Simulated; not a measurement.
# CuO2Ca2Br2, PBE: a self-consistent calculation at fixed positions

Program: an electronic-structure code (development build), plane waves with its own PAW datasets. The cell is strained, with displaced atoms. It was generated, and needn't be a real material.

## Input

Lengths are in Å, energies in eV and positions fractional. Keys for the starting density, mixing and convergence are left out.

```yaml
crystal:
  lattice:
    - [-4.1e-05, 3.918942, 1.4e-05]
    - [3.91875, -4.1e-05, 7.9e-05]
    - [1.959179, 1.95942, -8.729886]
  atoms:
    - { symbol: Cu, position: [0.009794, 0.961874, 0.006323] }
    - { symbol: O, position: [0.533665, 0.042522, 0.999258] }
    - { symbol: O, position: [0.004149, 0.516592, 0.971744] }
    - { symbol: Ca, position: [0.477365, 0.478945, 0.16947] }
    - { symbol: Ca, position: [0.561998, 0.584362, 0.805755] }
    - { symbol: Br, position: [0.230691, 0.100993, 0.675303] }
    - { symbol: Br, position: [0.862214, 0.823571, 0.327827] }
kpoints:
  mp_grid: { grid: [5, 5, 2], shift: [0.5, 0.5, 0.5] }
magnetization:
  spin_polarized: false
scf:
  occupations: { method: fermi_dirac }
  lower_state_search: "off"
hamiltonian:
  pseudopotentials: { kind: paw }
  xc: pbe
basis:
  ecutwfc: 420
```

## Result

- Free energy: -16967.5475 eV per cell, -2423.9354 eV per atom (its zero depends on the PAW datasets)
- Energy extrapolated to zero smearing: -16967.5184 eV per cell
- Valence electrons: 65
- k-points at the start of the run: 25
- Spin: not polarised

Electrons near each atom are the smooth valence density's integral over a sphere (radii in Å: Cu 1.40, O 0.95, Ca 1.40, Br 1.40). The spheres may overlap, only waves up to 11 Å⁻¹ are summed, and the values aren't ionic charges.

| Atom | Electrons |
|---|---|
| Cu 1 | 19.14 |
| O 2 | 5.65 |
| O 3 | 5.67 |
| Ca 4 | 8.50 |
| Ca 5 | 8.55 |
| Br 6 | 6.18 |
| Br 7 | 6.12 |

Long-wave Fourier components of the smooth valence density, as its integral over the cell times exp(-iG·r), in electrons:

| h k l | d, Å | Re | Im |
|---|---|---|---|
| 0 0 1 | 8.730 | 31.5 | 1.00 |
| 0 0 2 | 4.365 | 12.1 | -0.75 |
| 1 0 0 | 3.824 | 6.26 | 0.58 |
| 1 0 1 | 3.824 | 12.3 | -0.94 |
| 0 1 0 | 3.824 | 8.03 | 6.74 |
| 0 1 1 | 3.824 | 9.33 | 3.30 |
| 1 0 -1 | 3.251 | 6.57 | 2.05 |
| 1 0 2 | 3.251 | 13.6 | 2.57 |
| 0 1 -1 | 3.251 | 6.88 | 2.94 |
| 0 1 2 | 3.251 | 12.7 | -1.73 |
| 0 0 3 | 2.910 | 17.4 | -2.04 |
| 1 -1 0 | 2.771 | 19.2 | -6.33 |
| 1 1 1 | 2.771 | 19.3 | 1.21 |
| 1 -1 1 | 2.641 | 7.62 | -4.95 |

This state isn't known to be the ground state.
